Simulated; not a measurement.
# Sr4Pb2Br2, a composed functional: a self-consistent calculation at fixed positions

Program: an electronic-structure code (development build), plane waves with its own PAW datasets. The cell is a known structure type with other elements put in, at an estimated volume. It was generated, and needn't be a real material.

## Input

Lengths are in Å, energies in eV and positions fractional. Keys for the starting density, mixing and convergence are left out.

```yaml
crystal:
  lattice:
    - [-6.362711, 0.0, 0.0]
    - [0.0, -4.237538, 5.396679]
    - [0.0, 4.237538, 5.396679]
  atoms:
    - { symbol: Sr, position: [0.75, 0.3213, 0.0147] }
    - { symbol: Sr, position: [0.25, 0.0147, 0.3213] }
    - { symbol: Sr, position: [0.75, 0.9547, 0.6869] }
    - { symbol: Sr, position: [0.25, 0.6869, 0.9547] }
    - { symbol: Pb, position: [0.75, 0.7719, 0.2281] }
    - { symbol: Pb, position: [0.25, 0.2281, 0.7719] }
    - { symbol: Br, position: [0.0, 0.4907, 0.4907] }
    - { symbol: Br, position: [0.5, 0.4907, 0.4907] }
kpoints:
  mp_grid: { grid: [3, 3, 3], shift: [0.5, 0.0, 0.0] }
magnetization:
  spin_polarized: false
scf:
  occupations: { method: cold, width: 0.0668 }
  lower_state_search: "off"
hamiltonian:
  pseudopotentials: { kind: paw }
  xc:
    exchange: { pbe: { weight: 1.0, kappa: 0.765, mu: 0.2346 } }
    correlation: pbe
basis:
  ecutwfc: 420
```

## Result

- Free energy: -43653.5465 eV per cell, -5456.6933 eV per atom (its zero depends on the PAW datasets)
- Energy extrapolated to zero smearing: -43653.5453 eV per cell
- Valence electrons: 82
- k-points at the start of the run: 8
- Spin: not polarised

Electrons near each atom are the smooth valence density's integral over a sphere (radii in Å: Sr 1.40, Pb 1.40, Br 1.40). The spheres may overlap, only waves up to 11 Å⁻¹ are summed, and the values aren't ionic charges.

| Atom | Electrons |
|---|---|
| Sr 1 | 7.98 |
| Sr 2 | 7.98 |
| Sr 3 | 7.99 |
| Sr 4 | 7.99 |
| Pb 5 | 12.09 |
| Pb 6 | 12.09 |
| Br 7 | 6.12 |
| Br 8 | 6.12 |

Long-wave Fourier components of the smooth valence density, as its integral over the cell times exp(-iG·r), in electrons:

| h k l | d, Å | Re | Im |
|---|---|---|---|
| 0 0 1 | 6.666 | 0.99 | 1.03 |
| 0 1 0 | 6.666 | 0.99 | 1.03 |
| 0 1 1 | 5.397 | 16.4 | 0.07 |
| 1 0 1 | 4.603 | 11.2 | 0.55 |
| 1 0 -1 | 4.603 | -11.2 | 0.55 |
| 1 1 0 | 4.603 | -11.2 | -0.55 |
| 1 -1 0 | 4.603 | 11.2 | -0.55 |
| 0 1 -1 | 4.237 | -16.0 | 0.00 |
| 1 1 -1 | 3.527 | 16.0 | 0.00 |
| 1 -1 1 | 3.527 | -16.0 | 0.00 |
| 0 0 2 | 3.333 | -6.27 | 3.03 |
| 0 2 0 | 3.333 | -6.27 | 3.03 |
| 0 1 2 | 3.312 | -17.0 | -2.64 |
| 0 2 1 | 3.312 | -17.0 | -2.64 |

This state isn't known to be the ground state.
